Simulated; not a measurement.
# Hf2Hg, revPBE: a self-consistent calculation at fixed positions

Program: an electronic-structure code (development build), plane waves with its own PAW datasets. The cell is a known structure type with other elements put in, at an estimated volume. It was generated, and needn't be a real material.

## Input

Lengths are in Å, energies in eV and positions fractional. Keys for the starting density, mixing and convergence are left out.

```yaml
crystal:
  lattice:
    - [0.0, 3.41821, 0.0]
    - [3.41821, 0.0, 0.0]
    - [1.709105, 1.709105, -6.003464]
  atoms:
    - { symbol: Hf, position: [0.34, 0.34, 0.32] }
    - { symbol: Hf, position: [0.66, 0.66, 0.68] }
    - { symbol: Hg, position: [0.0, 0.0, 0.0] }
kpoints:
  mp_grid: { grid: [6, 6, 3], shift: [0.0, 0.0, 0.5] }
magnetization:
  spin_polarized: false
scf:
  occupations: { method: fermi_dirac }
  lower_state_search: "off"
hamiltonian:
  pseudopotentials: { kind: paw }
  xc: revpbe
basis:
  ecutwfc: 420
```

## Result

- Free energy: -45284.5105 eV per cell, -15094.8368 eV per atom (its zero depends on the PAW datasets)
- Energy extrapolated to zero smearing: -45284.4814 eV per cell
- Valence electrons: 72
- k-points at the start of the run: 34
- Spin: not polarised

Electrons near each atom are the smooth valence density's integral over a sphere (radii in Å: Hf 1.40, Hg 1.40). The spheres may overlap, only waves up to 11 Å⁻¹ are summed, and the values aren't ionic charges.

| Atom | Electrons |
|---|---|
| Hf 1 | 23.76 |
| Hf 2 | 23.76 |
| Hg 3 | 18.72 |

Long-wave Fourier components of the smooth valence density, as its integral over the cell times exp(-iG·r), in electrons:

| h k l | d, Å | Re | Im |
|---|---|---|---|
| 0 0 1 | 6.003 | -2.16 | 0.00 |
| 0 1 0 | 3.288 | -6.18 | 0.00 |
| 0 1 1 | 3.288 | -6.18 | 0.00 |
| 1 0 0 | 3.288 | -6.18 | 0.00 |
| 1 0 1 | 3.288 | -6.18 | 0.00 |
| 0 0 2 | 3.002 | -9.44 | 0.00 |
| 0 1 2 | 2.599 | 41.8 | 0.00 |
| 0 1 -1 | 2.599 | 41.8 | 0.00 |
| 1 0 2 | 2.599 | 41.8 | 0.00 |
| 1 0 -1 | 2.599 | 41.8 | 0.00 |
| 1 1 1 | 2.417 | 39.3 | 0.00 |
| 1 -1 0 | 2.417 | 39.3 | 0.00 |
| 1 1 0 | 2.242 | -2.49 | 0.00 |
| 1 1 2 | 2.242 | -2.50 | 0.00 |

This state isn't known to be the ground state.
